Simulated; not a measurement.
# Pt2Mn4, PBEsol: a self-consistent calculation at fixed positions

Program: an electronic-structure code (development build), plane waves with its own PAW datasets. The cell is a known structure type with other elements put in, at an estimated volume. It was generated, and needn't be a real material.

## Input

Lengths are in Å, energies in eV and positions fractional. Keys for the starting density, mixing and convergence are left out.

```yaml
crystal:
  lattice:
    - [2.958409, 2.958409, 5.916818]
    - [-2.958409, 2.958409, 0.0]
    - [2.958409, 2.958409, 0.0]
  atoms:
    - { symbol: Pt, position: [0.0, 0.0, 0.0] }
    - { symbol: Pt, position: [0.5, 0.5, 0.0] }
    - { symbol: Mn, position: [0.25, 0.0, 0.25], spin: -4.5 }
    - { symbol: Mn, position: [0.75, 0.5, 0.25], spin: -4.5 }
    - { symbol: Mn, position: [0.25, 0.5, 0.75], spin: 4.5 }
    - { symbol: Mn, position: [0.75, 0.0, 0.75], spin: 4.5 }
kpoints:
  mp_grid: { grid: [3, 4, 5], shift: [0.0, 0.0, 0.0] }
magnetization:
  spin_polarized: true
scf:
  occupations: { method: fermi_dirac, width: 0.0198 }
hamiltonian:
  pseudopotentials: { kind: paw }
  xc: pbesol
basis:
  ecutwfc: 420
```

## Result

- Free energy: -40241.4420 eV per cell, -6706.9070 eV per atom (its zero depends on the PAW datasets)
- Energy extrapolated to zero smearing: -40241.4408 eV per cell
- Valence electrons: 96
- k-points at the start of the run: 31 (the crystal's symmetry wasn't imposed)
- Spin: collinear
- Total spin moment of the cell: about 0.0 μB

Electrons near each atom are the smooth valence density's integral over a sphere (radii in Å: Pt 1.40, Mn 1.40). The spheres may overlap, only waves up to 11 Å⁻¹ are summed, and the values aren't ionic charges. The spin moments are the program's own, from other spheres that don't overlap.

| Atom | Electrons | Spin moment, μB |
|---|---|---|
| Pt 1 | 17.27 | 0.00 |
| Pt 2 | 17.27 | 0.00 |
| Mn 3 | 14.35 | -3.63 |
| Mn 4 | 14.35 | 3.63 |
| Mn 5 | 14.35 | -3.63 |
| Mn 6 | 14.35 | 3.63 |

Long-wave Fourier components of the smooth valence density, as its integral over the cell times exp(-iG·r), in electrons:

| h k l | d, Å | Re | Im |
|---|---|---|---|
| 0 0 1 | 3.416 | 24.1 | 0.00 |
| 1 1 0 | 3.416 | 24.1 | 0.00 |
| 1 -1 0 | 3.416 | 24.1 | 0.00 |
| 2 0 1 | 3.416 | 24.1 | 0.00 |
| 1 1 1 | 2.958 | -19.5 | 0.00 |
| 1 -1 1 | 2.958 | -19.5 | 0.00 |
| 2 0 0 | 2.958 | -19.6 | 0.00 |
| 0 2 0 | 2.092 | 45.0 | 0.00 |
| 1 1 -1 | 2.092 | 45.0 | 0.00 |
| 1 -1 -1 | 2.092 | 45.0 | 0.00 |
| 2 0 2 | 2.092 | 45.0 | 0.00 |
| 3 1 1 | 2.092 | 45.0 | 0.00 |
| 3 -1 1 | 2.092 | 45.0 | 0.00 |
| 2 0 -1 | 1.784 | 9.99 | 0.00 |

This state isn't known to be the ground state.
